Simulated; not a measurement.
# MgB2, PBE with spin-orbit coupling: a self-consistent calculation at fixed positions

Program: an electronic-structure code (development build), plane waves with its own PAW datasets. The cell is strained, with displaced atoms. It was generated, and needn't be a real material.

## Input

Lengths are in Å, energies in eV and positions fractional. Keys for the starting density, mixing and convergence are left out.

```yaml
crystal:
  lattice:
    - [1.558565, 2.63445, -0.037188]
    - [-1.511144, 2.607072, 0.000964]
    - [-0.043503, -0.023848, 3.538612]
  atoms:
    - { symbol: Mg, position: [0.985117, 0.977133, 0.031024] }
    - { symbol: B, position: [0.420796, 0.345736, 0.458935] }
    - { symbol: B, position: [0.630297, 0.724538, 0.447308] }
kpoints:
  mp_grid: { grid: [7, 7, 5], shift: [0.5, 0.5, 0.0] }
magnetization:
  noncollinear: true
  spin_orbit: true
scf:
  occupations: { method: fermi_dirac }
hamiltonian:
  pseudopotentials: { kind: paw_fr }
  xc: pbe
basis:
  ecutwfc: 420
```

## Result

- Free energy: -2235.1945 eV per cell, -745.0648 eV per atom (its zero depends on the PAW datasets)
- Energy extrapolated to zero smearing: -2235.1849 eV per cell
- Valence electrons: 16
- k-points at the start of the run: 123
- Spin: spinor wavefunctions, with every site's spin moment under 0.01 μB

Electrons near each atom are the smooth valence density's integral over a sphere (radii in Å: Mg 1.40, B 1.15). The spheres may overlap, only waves up to 11 Å⁻¹ are summed, and the values aren't ionic charges.

| Atom | Electrons |
|---|---|
| Mg 1 | 9.52 |
| B 2 | 3.39 |
| B 3 | 3.40 |

Long-wave Fourier components of the smooth valence density, as its integral over the cell times exp(-iG·r), in electrons:

| h k l | d, Å | Re | Im |
|---|---|---|---|
| 0 0 1 | 3.538 | 4.02 | -2.59 |
| 1 0 0 | 2.669 | 4.76 | 0.96 |
| 0 1 0 | 2.628 | 5.79 | 1.16 |
| 1 1 0 | 2.620 | 5.96 | 1.81 |
| 1 0 -1 | 2.160 | 6.77 | 1.20 |
| 0 1 1 | 2.124 | 6.48 | -0.27 |
| 1 1 -1 | 2.119 | 5.66 | 2.27 |
| 1 0 1 | 2.102 | 6.97 | -0.45 |
| 0 1 -1 | 2.095 | 5.91 | 1.76 |
| 1 1 1 | 2.092 | 6.15 | 0.23 |
| 0 0 2 | 1.769 | 5.33 | -1.63 |
| 1 -1 0 | 1.534 | 4.77 | -0.22 |
| 2 1 0 | 1.530 | 4.44 | 1.48 |
| 1 2 0 | 1.507 | 4.12 | 1.81 |

This state isn't known to be the ground state.
